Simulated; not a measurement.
# Nd3Ni15, PBE: a self-consistent calculation at fixed positions

Program: an electronic-structure code (development build), plane waves with its own PAW datasets. The cell is a slab in vacuum. It was generated, and needn't be a real material.

## Input

Lengths are in Å, energies in eV and positions fractional. Keys for the starting density, mixing and convergence are left out.

```yaml
crystal:
  lattice:
    - [3.991982, 0.0, 0.0]
    - [0.204353, 4.887389, 0.0]
    - [0.0, 0.0, 23.736155]
  atoms:
    - { symbol: Nd, position: [0.963822, 0.057998, 0.035069] }
    - { symbol: Nd, position: [0.073981, 0.61392, 0.211804] }
    - { symbol: Nd, position: [0.062516, 0.094478, 0.40925] }
    - { symbol: Ni, position: [0.011518, 0.559683, 0.101494] }
    - { symbol: Ni, position: [0.11569, 0.092199, 0.275403] }
    - { symbol: Ni, position: [0.082587, 0.609739, 0.455502] }
    - { symbol: Ni, position: [0.017687, 0.083909, 0.155512] }
    - { symbol: Ni, position: [0.056283, 0.569317, 0.339738] }
    - { symbol: Ni, position: [0.067712, 0.138375, 0.521044] }
    - { symbol: Ni, position: [0.466018, 0.802544, 0.117732] }
    - { symbol: Ni, position: [0.475421, 0.348022, 0.309775] }
    - { symbol: Ni, position: [0.606109, 0.859308, 0.491251] }
    - { symbol: Ni, position: [0.557351, 0.549181, 0.027047] }
    - { symbol: Ni, position: [0.628833, 0.070252, 0.225305] }
    - { symbol: Ni, position: [0.508684, 0.622088, 0.3923] }
    - { symbol: Ni, position: [0.557387, 0.350165, 0.12558] }
    - { symbol: Ni, position: [0.566652, 0.897904, 0.316346] }
    - { symbol: Ni, position: [0.539802, 0.297052, 0.493208] }
kpoints:
  mp_grid: { grid: [5, 4, 1], shift: [0.5, 0.0, 0.0] }
magnetization:
  spin_polarized: false
scf:
  occupations: { method: fermi_dirac }
  lower_state_search: "off"
hamiltonian:
  pseudopotentials: { kind: paw }
  xc: pbe
basis:
  ecutwfc: 420
```

## Result

- Free energy: -109581.1489 eV per cell, -6087.8416 eV per atom (its zero depends on the PAW datasets)
- Energy extrapolated to zero smearing: -109579.9733 eV per cell
- Valence electrons: 312
- k-points at the start of the run: 11
- Spin: not polarised

Electrons near each atom are the smooth valence density's integral over a sphere (radii in Å: Nd 1.40, Ni 1.38). The spheres may overlap, only waves up to 11 Å⁻¹ are summed, and the values aren't ionic charges.

| Atom | Electrons |
|---|---|
| Nd 1 | 11.50 |
| Nd 2 | 11.64 |
| Nd 3 | 11.71 |
| Ni 4 | 18.01 |
| Ni 5 | 18.06 |
| Ni 6 | 17.74 |
| Ni 7 | 17.83 |
| Ni 8 | 17.98 |
| Ni 9 | 17.63 |
| Ni 10 | 17.90 |
| Ni 11 | 18.22 |
| Ni 12 | 17.72 |
| Ni 13 | 17.41 |
| Ni 14 | 17.83 |
| Ni 15 | 17.92 |
| Ni 16 | 17.94 |
| Ni 17 | 17.96 |
| Ni 18 | 17.85 |

Long-wave Fourier components of the smooth valence density, as the integral over the cell of the density times exp(-iG·r), in electrons:

| h k l | d, Å | Re | Im |
|---|---|---|---|
| 0 0 1 | 23.736 | -35.2 | -176 |
| 0 0 2 | 11.868 | 27.4 | -7.53 |
| 0 0 3 | 7.912 | -31.6 | -49.7 |
| 0 0 4 | 5.934 | 15.3 | -28.2 |
| 0 1 0 | 4.887 | -1.63 | -3.84 |
| 0 1 1 | 4.787 | -11.1 | 1.27 |
| 0 1 -1 | 4.787 | -10.2 | 7.01 |
| 0 0 5 | 4.747 | -69.2 | 4.29 |
| 0 1 2 | 4.519 | -39.1 | -1.23 |
| 0 1 -2 | 4.519 | -10.1 | 23.0 |
| 0 1 3 | 4.158 | 8.16 | 67.1 |
| 0 1 -3 | 4.158 | -62.8 | -32.0 |
| 1 0 0 | 3.989 | -17.1 | -0.98 |
| 0 0 6 | 3.956 | 46.3 | 31.6 |

This state isn't known to be the ground state. Spin polarisation was switched off, and a magnetic state may lie much lower.
